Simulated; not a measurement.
# Ca4Te4, PBE: a self-consistent calculation at fixed positions

Program: an electronic-structure code (development build), plane waves with its own PAW datasets. The cell is strained, with displaced atoms. It was generated, and needn't be a real material.

## Input

Lengths are in Å, energies in eV and positions fractional. Keys for the starting density, mixing and convergence are left out.

```yaml
crystal:
  lattice:
    - [-3.263282, -0.160829, 3.151379]
    - [3.088437, -6.850537, 3.298193]
    - [3.271783, 6.712224, 2.838222]
  atoms:
    - { symbol: Ca, position: [0.991565, 0.995095, 0.985837] }
    - { symbol: Ca, position: [0.010817, 0.496243, 0.492851] }
    - { symbol: Ca, position: [0.521556, 0.999898, 0.508999] }
    - { symbol: Ca, position: [0.480335, 0.506731, 0.99441] }
    - { symbol: Te, position: [0.994529, 0.237464, 0.738806] }
    - { symbol: Te, position: [0.990737, 0.764874, 0.260006] }
    - { symbol: Te, position: [0.51756, 0.257791, 0.25267] }
    - { symbol: Te, position: [0.526055, 0.738284, 0.741555] }
kpoints:
  mp_grid: { grid: [4, 3, 3], shift: [0.0, 0.5, 0.0] }
magnetization:
  spin_polarized: false
scf:
  occupations: { method: cold, width: 0.0845 }
  lower_state_search: "off"
hamiltonian:
  pseudopotentials: { kind: paw }
  xc: pbe
basis:
  ecutwfc: 420
```

## Result

- Free energy: -35199.9993 eV per cell, -4399.9999 eV per atom (its zero depends on the PAW datasets)
- Energy extrapolated to zero smearing: -35199.9993 eV per cell
- Valence electrons: 104
- k-points at the start of the run: 19
- Spin: not polarised

Electrons near each atom are the smooth valence density's integral over a sphere (radii in Å: Ca 1.40, Te 1.40). The spheres may overlap, only waves up to 11 Å⁻¹ are summed, and the values aren't ionic charges.

| Atom | Electrons |
|---|---|
| Ca 1 | 8.35 |
| Ca 2 | 8.38 |
| Ca 3 | 8.41 |
| Ca 4 | 8.33 |
| Te 5 | 14.23 |
| Te 6 | 14.21 |
| Te 7 | 14.21 |
| Te 8 | 14.23 |

Long-wave Fourier components of the smooth valence density, as the integral over the cell of the density times exp(-iG·r), in electrons:

| h k l | d, Å | Re | Im |
|---|---|---|---|
| 0 1 0 | 7.505 | 0.74 | 0.38 |
| 0 0 1 | 7.289 | -2.99 | 1.11 |
| 0 1 -1 | 6.766 | 0.02 | -0.37 |
| 1 0 0 | 4.526 | 0.31 | 4.58 |
| 0 1 1 | 4.415 | -0.22 | 0.98 |
| 0 2 -1 | 4.070 | -4.66 | -1.38 |
| 1 0 -1 | 3.968 | -0.35 | -0.91 |
| 0 1 -2 | 3.966 | 0.85 | 0.98 |
| 1 1 -1 | 3.889 | -19.1 | 1.62 |
| 1 1 0 | 3.888 | 2.48 | 2.27 |
| 1 -1 0 | 3.863 | 4.20 | 2.60 |
| 0 2 0 | 3.752 | -18.3 | -0.06 |
| 1 0 1 | 3.733 | -1.14 | -1.29 |
| 1 -1 1 | 3.646 | -18.3 | 2.09 |

This state isn't known to be the ground state.
